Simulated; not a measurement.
# Pd4, a composed functional: a self-consistent calculation at fixed positions

Program: an electronic-structure code (development build), plane waves with its own PAW datasets. The cell is strained, with displaced atoms. It was generated, and needn't be a real material.

## Input

Lengths are in Å, energies in eV and positions fractional. Keys for the starting density, mixing and convergence are left out.

```yaml
crystal:
  lattice:
    - [-1.90422, 3.835416, 1.918842]
    - [1.893978, -1.901526, 3.795078]
    - [1.875695, 1.899405, 0.008081]
  atoms:
    - { symbol: Pd, position: [0.983127, 0.007123, 0.001275], spin: 1.0 }
    - { symbol: Pd, position: [0.999761, 0.492274, 0.482247], spin: 1.0 }
    - { symbol: Pd, position: [0.494368, 0.749016, 0.7484], spin: -1.0 }
    - { symbol: Pd, position: [0.503478, 0.247861, 0.267615], spin: -1.0 }
kpoints:
  mp_grid: { grid: [4, 4, 7], shift: [0, 0, 0] }
magnetization:
  spin_polarized: true
scf:
  occupations: { method: fermi_dirac, width: 0.0144 }
hamiltonian:
  pseudopotentials: { kind: paw }
  xc:
    exchange: hjs_pbesol
    correlation: pbesol
    exx: { coeff: 0.349, omega: 0.183 }
basis:
  ecutwfc: 420
```

## Result

- Free energy: -27741.1411 eV per cell, -6935.2853 eV per atom (its zero depends on the PAW datasets)
- Energy extrapolated to zero smearing: -27741.1411 eV per cell
- Valence electrons: 72
- k-points at the start of the run: 58
- Spin: collinear
- Total spin moment of the cell: about -1.7 μB

Electrons near each atom are the smooth valence density's integral over a sphere (radii in Å: Pd 1.40). The spheres may overlap, only waves up to 11 Å⁻¹ are summed, and the values aren't ionic charges. The spin moments are the program's own, from other spheres that don't overlap.

| Atom | Electrons | Spin moment, μB |
|---|---|---|
| Pd 1 | 17.57 | -0.44 |
| Pd 2 | 17.55 | -0.49 |
| Pd 3 | 17.54 | -0.47 |
| Pd 4 | 17.56 | -0.49 |

Long-wave Fourier components of the smooth valence density, as its integral over the cell times exp(-iG·r), in electrons:

| h k l | d, Å | Re | Im |
|---|---|---|---|
| 0 1 0 | 4.578 | 0.12 | -1.38 |
| 1 0 0 | 4.412 | -0.08 | 1.37 |
| 1 -1 0 | 3.493 | -0.96 | 2.57 |
| 1 1 0 | 2.933 | 0.57 | 0.12 |
| 1 0 1 | 2.565 | 1.82 | -0.23 |
| 0 0 1 | 2.545 | -1.14 | -1.14 |
| 0 2 0 | 2.289 | -0.03 | -0.28 |
| 1 -1 1 | 2.287 | 0.04 | 2.79 |
| 0 1 1 | 2.273 | -0.04 | 1.65 |
| 2 0 0 | 2.206 | 33.7 | 2.04 |
| 1 -2 0 | 2.193 | 33.5 | 0.62 |
| 1 1 1 | 2.191 | 33.5 | 1.24 |
| 0 1 -1 | 2.179 | 33.4 | 0.17 |
| 2 -1 0 | 2.137 | 0.76 | 2.46 |

This state isn't known to be the ground state.
